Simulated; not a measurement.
# Se8Si2Sc3Na, PBE: a self-consistent calculation at fixed positions

Program: an electronic-structure code (development build), plane waves with its own PAW datasets. The cell is a crystal's, with a point defect. It was generated, and needn't be a real material.

## Input

Lengths are in Å, energies in eV and positions fractional. Keys for the starting density, mixing and convergence are left out.

```yaml
crystal:
  lattice:
    - [7.809933, -0.02671, -0.012479]
    - [-3.928099, 6.750559, 0.033689]
    - [-0.010057, 0.025545, 6.311055]
  atoms:
    - { symbol: Se, position: [0.340249, 0.669565, 0.759149] }
    - { symbol: Se, position: [0.66475, 0.337997, 0.228173] }
    - { symbol: Se, position: [0.647036, 0.829594, 0.239229] }
    - { symbol: Se, position: [0.16987, 0.826367, 0.228676] }
    - { symbol: Se, position: [0.180184, 0.347162, 0.251283] }
    - { symbol: Se, position: [0.825762, 0.651727, 0.762425] }
    - { symbol: Se, position: [0.83382, 0.178533, 0.768428] }
    - { symbol: Se, position: [0.34934, 0.169607, 0.767784] }
    - { symbol: Si, position: [0.333162, 0.658667, 0.394772] }
    - { symbol: Si, position: [0.669209, 0.337407, 0.60492] }
    - { symbol: Sc, position: [0.488315, 0.990327, 0.007475] }
    - { symbol: Sc, position: [0.000486, 0.496624, 0.999268] }
    - { symbol: Na, position: [0.504555, 0.498473, 0.006048] }
    - { symbol: Sc, position: [0.989277, 0.001267, 0.491465] }
kpoints:
  mp_grid: { grid: [3, 3, 3], shift: [0.5, 0.5, 0.0] }
magnetization:
  spin_polarized: false
scf:
  occupations: { method: fermi_dirac }
  lower_state_search: "off"
hamiltonian:
  pseudopotentials: { kind: paw }
  xc: pbe
basis:
  ecutwfc: 420
```

## Result

- Free energy: -52931.8067 eV per cell, -3780.8433 eV per atom (its zero depends on the PAW datasets)
- Energy extrapolated to zero smearing: -52931.7032 eV per cell
- Valence electrons: 178
- k-points at the start of the run: 14
- Spin: not polarised

Electrons near each atom are the smooth valence density's integral over a sphere (radii in Å: Se 1.40, Si 1.40, Sc 1.40, Na 1.40). The spheres may overlap, only waves up to 11 Å⁻¹ are summed, and the values aren't ionic charges.

| Atom | Electrons |
|---|---|
| Se 1 | 15.17 |
| Se 2 | 15.14 |
| Se 3 | 15.17 |
| Se 4 | 15.14 |
| Se 5 | 15.16 |
| Se 6 | 15.12 |
| Se 7 | 15.13 |
| Se 8 | 15.10 |
| Si 9 | 3.50 |
| Si 10 | 3.37 |
| Sc 11 | 9.68 |
| Sc 12 | 9.63 |
| Na 13 | 8.64 |
| Sc 14 | 9.30 |

Long-wave Fourier components of the smooth valence density, as its integral over the cell times exp(-iG·r), in electrons:

| h k l | d, Å | Re | Im |
|---|---|---|---|
| 1 -1 0 | 6.777 | -8.07 | 0.16 |
| 0 1 0 | 6.737 | -6.53 | 0.30 |
| 1 0 0 | 6.737 | -7.23 | -0.21 |
| 0 0 1 | 6.311 | 23.1 | -1.13 |
| 1 -1 -1 | 4.634 | -21.7 | -2.47 |
| 0 1 1 | 4.625 | -8.84 | -0.35 |
| 1 0 1 | 4.609 | -20.0 | 1.13 |
| 1 -1 1 | 4.603 | -12.5 | -4.67 |
| 1 0 -1 | 4.603 | -9.68 | -0.62 |
| 0 1 -1 | 4.587 | -17.7 | 0.51 |
| 1 -2 0 | 3.905 | 3.81 | 2.03 |
| 2 -1 0 | 3.905 | 3.99 | 0.82 |
| 1 1 0 | 3.882 | 3.52 | -2.48 |
| 2 -2 0 | 3.389 | -23.8 | 0.45 |

This state isn't known to be the ground state.
